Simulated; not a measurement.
# Cl6Eu2Li, r2SCAN: a self-consistent calculation at fixed positions

Program: an electronic-structure code (development build), plane waves with its own PAW datasets. The cell is a known structure type with other elements put in, at an estimated volume. It was generated, and needn't be a real material.

## Input

Lengths are in Å, energies in eV and positions fractional. Keys for the starting density, mixing and convergence are left out.

```yaml
crystal:
  lattice:
    - [0.0, 4.860333, 4.860333]
    - [4.860333, 0.0, 4.860333]
    - [4.860333, 4.860333, 0.0]
  atoms:
    - { symbol: Cl, position: [0.76, 0.24, 0.24] }
    - { symbol: Cl, position: [0.24, 0.76, 0.24] }
    - { symbol: Cl, position: [0.24, 0.76, 0.76] }
    - { symbol: Cl, position: [0.76, 0.24, 0.76] }
    - { symbol: Cl, position: [0.24, 0.24, 0.76] }
    - { symbol: Cl, position: [0.76, 0.76, 0.24] }
    - { symbol: Eu, position: [0.25, 0.25, 0.25] }
    - { symbol: Eu, position: [0.75, 0.75, 0.75] }
    - { symbol: Li, position: [0.0, 0.0, 0.0] }
kpoints:
  mp_grid: { grid: [3, 3, 3], shift: [0.0, 0.0, 0.0] }
magnetization:
  spin_polarized: false
scf:
  occupations: { method: fermi_dirac }
  lower_state_search: standard
hamiltonian:
  pseudopotentials: { kind: paw }
  xc: r2scan
basis:
  ecutwfc: 500
```

## Result

- Free energy: -24270.3782 eV per cell, -2696.7087 eV per atom (its zero depends on the PAW datasets)
- Energy extrapolated to zero smearing: -24270.2620 eV per cell
- Valence electrons: 79
- k-points at the start of the run: 14 (the crystal's symmetry wasn't imposed)
- Spin: not polarised

Electrons near each atom are the smooth valence density's integral over a sphere (radii in Å: Cl 1.28, Eu 1.40, Li 1.40). The spheres may overlap, only waves up to 11 Å⁻¹ are summed, and the values aren't ionic charges.

| Atom | Electrons |
|---|---|
| Cl 1 | 6.22 |
| Cl 2 | 6.22 |
| Cl 3 | 6.22 |
| Cl 4 | 6.22 |
| Cl 5 | 6.22 |
| Cl 6 | 6.22 |
| Eu 7 | 14.36 |
| Eu 8 | 14.36 |
| Li 9 | 3.37 |

Long-wave Fourier components of the smooth valence density, as its integral over the cell times exp(-iG·r), in electrons:

| h k l | d, Å | Re | Im |
|---|---|---|---|
| 0 1 0 | 5.612 | 4.61 | 0.00 |
| 1 0 0 | 5.612 | 4.61 | 0.00 |
| 0 0 1 | 5.612 | 4.61 | 0.00 |
| 1 1 1 | 5.612 | 4.61 | 0.00 |
| 0 1 1 | 4.860 | -12.0 | 0.00 |
| 1 0 1 | 4.860 | -12.0 | 0.00 |
| 1 1 0 | 4.860 | -12.0 | 0.00 |
| 1 -1 0 | 3.437 | 15.0 | 0.00 |
| 1 2 1 | 3.437 | 15.0 | 0.00 |
| 2 1 1 | 3.437 | 15.0 | 0.00 |
| 0 1 -1 | 3.437 | 15.0 | 0.00 |
| 1 0 -1 | 3.437 | 15.0 | 0.00 |
| 1 1 2 | 3.437 | 15.0 | 0.00 |
| 0 2 1 | 2.931 | 1.40 | 0.00 |

This state isn't known to be the ground state.
